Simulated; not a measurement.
# Ga4Cl4Te4, revPBE: a self-consistent calculation at fixed positions

Program: an electronic-structure code (development build), plane waves with its own PAW datasets. The cell is strained, with displaced atoms. It was generated, and needn't be a real material.

## Input

Lengths are in Å, energies in eV and positions fractional. Keys for the starting density, mixing and convergence are left out.

```yaml
crystal:
  lattice:
    - [5.935338, 0.174955, -0.047598]
    - [0.432485, 14.066401, -0.173418]
    - [-0.033201, -0.048935, 4.074602]
  atoms:
    - { symbol: Ga, position: [0.019764, 0.315539, 0.022463] }
    - { symbol: Ga, position: [0.987396, 0.685198, 0.988128] }
    - { symbol: Ga, position: [0.520491, 0.186284, 0.502301] }
    - { symbol: Ga, position: [0.485899, 0.815147, 0.495458] }
    - { symbol: Cl, position: [0.266331, 0.428893, 0.989282] }
    - { symbol: Cl, position: [0.726099, 0.571709, 0.005329] }
    - { symbol: Cl, position: [0.765831, 0.072099, 0.506929] }
    - { symbol: Cl, position: [0.236982, 0.931162, 0.498577] }
    - { symbol: Te, position: [0.240234, 0.15637, 0.992048] }
    - { symbol: Te, position: [0.757729, 0.843734, 0.00674] }
    - { symbol: Te, position: [0.745988, 0.345197, 0.494949] }
    - { symbol: Te, position: [0.249491, 0.654328, 0.501578] }
kpoints:
  mp_grid: { grid: [3, 2, 5], shift: [0.5, 0.0, 0.0] }
magnetization:
  spin_polarized: false
scf:
  occupations: { method: fermi_dirac }
  lower_state_search: "off"
hamiltonian:
  pseudopotentials: { kind: paw }
  xc: revpbe
basis:
  ecutwfc: 420
```

## Result

- Free energy: -47429.8669 eV per cell, -3952.4889 eV per atom (its zero depends on the PAW datasets)
- Energy extrapolated to zero smearing: -47429.8669 eV per cell
- Valence electrons: 144
- k-points at the start of the run: 16
- Spin: not polarised

Electrons near each atom are the smooth valence density's integral over a sphere (radii in Å: Ga 1.40, Cl 1.28, Te 1.40). The spheres may overlap, only waves up to 11 Å⁻¹ are summed, and the values aren't ionic charges.

| Atom | Electrons |
|---|---|
| Ga 1 | 12.18 |
| Ga 2 | 12.15 |
| Ga 3 | 12.19 |
| Ga 4 | 12.15 |
| Cl 5 | 6.22 |
| Cl 6 | 6.20 |
| Cl 7 | 6.30 |
| Cl 8 | 6.28 |
| Te 9 | 14.18 |
| Te 10 | 14.20 |
| Te 11 | 14.17 |
| Te 12 | 14.18 |

Long-wave Fourier components of the smooth valence density, as its integral over the cell times exp(-iG·r), in electrons:

| h k l | d, Å | Re | Im |
|---|---|---|---|
| 0 1 0 | 14.045 | -0.39 | -0.17 |
| 0 2 0 | 7.022 | -38.2 | 0.00 |
| 1 0 0 | 5.927 | 0.79 | -0.08 |
| 1 1 0 | 5.581 | -14.7 | 0.44 |
| 1 -1 0 | 5.347 | -14.4 | 0.32 |
| 0 3 0 | 4.681 | 0.10 | 0.21 |
| 1 2 0 | 4.669 | -27.0 | -0.76 |
| 1 -2 0 | 4.401 | 25.3 | 0.23 |
| 0 0 1 | 4.073 | -0.14 | -0.67 |
| 0 1 -1 | 3.937 | -6.66 | -0.16 |
| 0 1 1 | 3.888 | -8.22 | 0.65 |
| 1 3 0 | 3.786 | 37.1 | -1.62 |
| 1 -3 0 | 3.571 | 35.0 | -0.34 |
| 0 2 -1 | 3.560 | -3.31 | -0.75 |

This state isn't known to be the ground state.
